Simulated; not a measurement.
# Ho4Ca12, a composed functional: a self-consistent calculation at fixed positions

Program: an electronic-structure code (development build), plane waves with its own PAW datasets. The cell is a known structure type with other elements put in, at an estimated volume. It was generated, and needn't be a real material.

## Input

Lengths are in Å, energies in eV and positions fractional. Keys for the starting density, mixing and convergence are left out.

```yaml
crystal:
  lattice:
    - [7.885379, 0.0, 0.0]
    - [0.0, 8.465331, 0.0]
    - [0.0, 0.0, 5.391954]
  atoms:
    - { symbol: Ho, position: [0.367, 0.25, 0.059] }
    - { symbol: Ho, position: [0.133, 0.75, 0.559] }
    - { symbol: Ho, position: [0.867, 0.25, 0.441] }
    - { symbol: Ho, position: [0.633, 0.75, 0.941] }
    - { symbol: Ca, position: [0.525, 0.25, 0.584] }
    - { symbol: Ca, position: [0.975, 0.75, 0.084] }
    - { symbol: Ca, position: [0.025, 0.25, 0.916] }
    - { symbol: Ca, position: [0.475, 0.75, 0.416] }
    - { symbol: Ca, position: [0.166, 0.066, 0.377] }
    - { symbol: Ca, position: [0.334, 0.934, 0.877] }
    - { symbol: Ca, position: [0.666, 0.434, 0.123] }
    - { symbol: Ca, position: [0.834, 0.566, 0.623] }
    - { symbol: Ca, position: [0.834, 0.934, 0.623] }
    - { symbol: Ca, position: [0.666, 0.066, 0.123] }
    - { symbol: Ca, position: [0.334, 0.566, 0.877] }
    - { symbol: Ca, position: [0.166, 0.434, 0.377] }
kpoints:
  mp_grid: { grid: [3, 2, 4], shift: [0.5, 0.0, 0.0] }
magnetization:
  spin_polarized: false
scf:
  occupations: { method: fermi_dirac }
  lower_state_search: standard
hamiltonian:
  pseudopotentials: { kind: paw }
  xc: { exchange: r2scan, correlation: pbe }
basis:
  ecutwfc: 500
```

## Result

- Free energy: -67139.4147 eV per cell, -4196.2134 eV per atom (its zero depends on the PAW datasets)
- Energy extrapolated to zero smearing: -67138.5636 eV per cell
- Valence electrons: 204
- k-points at the start of the run: 12
- Spin: not polarised

Electrons near each atom are the smooth valence density's integral over a sphere (radii in Å: Ho 1.40, Ca 1.40). The spheres may overlap, only waves up to 11 Å⁻¹ are summed, and the values aren't ionic charges.

| Atom | Electrons |
|---|---|
| Ho 1 | 19.46 |
| Ho 2 | 19.46 |
| Ho 3 | 19.46 |
| Ho 4 | 19.46 |
| Ca 5 | 8.74 |
| Ca 6 | 8.74 |
| Ca 7 | 8.74 |
| Ca 8 | 8.74 |
| Ca 9 | 8.84 |
| Ca 10 | 8.84 |
| Ca 11 | 8.84 |
| Ca 12 | 8.84 |
| Ca 13 | 8.84 |
| Ca 14 | 8.84 |
| Ca 15 | 8.84 |
| Ca 16 | 8.84 |

Long-wave Fourier components of the smooth valence density, as its integral over the cell times exp(-iG·r), in electrons:

| h k l | d, Å | Re | Im |
|---|---|---|---|
| 0 1 1 | 4.548 | -26.3 | 0.00 |
| 0 1 -1 | 4.548 | 26.3 | 0.00 |
| 1 0 1 | 4.451 | -38.0 | 0.00 |
| 1 0 -1 | 4.451 | -38.0 | 0.00 |
| 0 2 0 | 4.233 | -55.7 | 0.00 |
| 2 0 0 | 3.943 | -7.19 | 0.00 |
| 1 1 1 | 3.939 | -33.9 | 0.00 |
| 1 1 -1 | 3.939 | -33.9 | 0.00 |
| 1 -1 1 | 3.939 | 33.9 | 0.00 |
| 1 -1 -1 | 3.939 | 33.9 | 0.00 |
| 2 1 0 | 3.574 | 33.8 | 0.00 |
| 2 -1 0 | 3.574 | -33.8 | 0.00 |
| 2 0 1 | 3.183 | -4.28 | 0.00 |
| 2 0 -1 | 3.183 | 4.28 | 0.00 |

This state isn't known to be the ground state.
